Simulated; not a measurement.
# ClLuO4Bi2, Hartree-Fock: a self-consistent calculation at fixed positions

Program: an electronic-structure code (development build), plane waves with its own PAW datasets. The cell is strained, with displaced atoms. It was generated, and needn't be a real material.

## Input

Lengths are in Å, energies in eV and positions fractional. Keys for the starting density, mixing and convergence are left out.

```yaml
crystal:
  lattice:
    - [3.818863, 0.015969, -0.028713]
    - [0.015969, 3.7888, 0.023967]
    - [-0.066509, 0.055516, 8.888312]
  atoms:
    - { symbol: Cl, position: [0.009209, 0.007774, 0.489982] }
    - { symbol: Lu, position: [0.021203, 0.989996, 0.006011] }
    - { symbol: O, position: [0.49119, 0.006542, 0.866781] }
    - { symbol: O, position: [0.98871, 0.515056, 0.858984] }
    - { symbol: O, position: [0.492638, 0.001374, 0.15689] }
    - { symbol: O, position: [0.991745, 0.499559, 0.150698] }
    - { symbol: Bi, position: [0.508942, 0.489985, 0.722093] }
    - { symbol: Bi, position: [0.510113, 0.502412, 0.280572] }
kpoints:
  mp_grid: { grid: [3, 3, 1], shift: [0, 0, 0] }
magnetization:
  spin_polarized: false
scf:
  occupations: { method: fermi_dirac }
hamiltonian:
  pseudopotentials: { kind: paw }
  xc: hf
basis:
  ecutwfc: 420
```

## Result

The hybrid ran on the mesh above. Its free energy and density were then corrected to a 5×5×2 mesh, by adding the change that a PBE run showed between the two meshes.

- Free energy: -42437.3362 eV per cell, -5304.6670 eV per atom (its zero depends on the PAW datasets)
- Valence electrons: 86
- k-points at the start of the run: 5
- Spin: not polarised

Electrons near each atom are the smooth valence density's integral over a sphere (radii in Å: Cl 1.28, Lu 1.40, O 0.95, Bi 1.40). The spheres may overlap, only waves up to 11 Å⁻¹ are summed, and the values aren't ionic charges.

| Atom | Electrons |
|---|---|
| Cl 1 | 6.30 |
| Lu 2 | 22.93 |
| O 3 | 5.85 |
| O 4 | 5.86 |
| O 5 | 5.89 |
| O 6 | 5.88 |
| Bi 7 | 12.51 |
| Bi 8 | 12.63 |

Long-wave Fourier components of the smooth valence density, as its integral over the cell times exp(-iG·r), in electrons:

| h k l | d, Å | Re | Im |
|---|---|---|---|
| 0 0 1 | 8.887 | 26.5 | -2.05 |
| 0 0 2 | 4.444 | 0.38 | 0.08 |
| 1 0 0 | 3.818 | 4.71 | -1.60 |
| 0 1 0 | 3.788 | 4.86 | 0.75 |
| 1 0 -1 | 3.528 | 17.7 | -1.62 |
| 0 1 1 | 3.501 | 18.2 | 0.33 |
| 1 0 1 | 3.489 | 17.5 | -3.02 |
| 0 1 -1 | 3.469 | 17.3 | 2.78 |
| 0 0 3 | 2.962 | 4.94 | -0.14 |
| 1 0 -2 | 2.918 | 34.3 | -1.95 |
| 0 1 2 | 2.901 | 33.9 | 0.25 |
| 1 0 2 | 2.875 | 33.4 | -4.54 |
| 0 1 -2 | 2.865 | 34.2 | 2.05 |
| 1 1 0 | 2.701 | 15.8 | -2.31 |

This state isn't known to be the ground state.
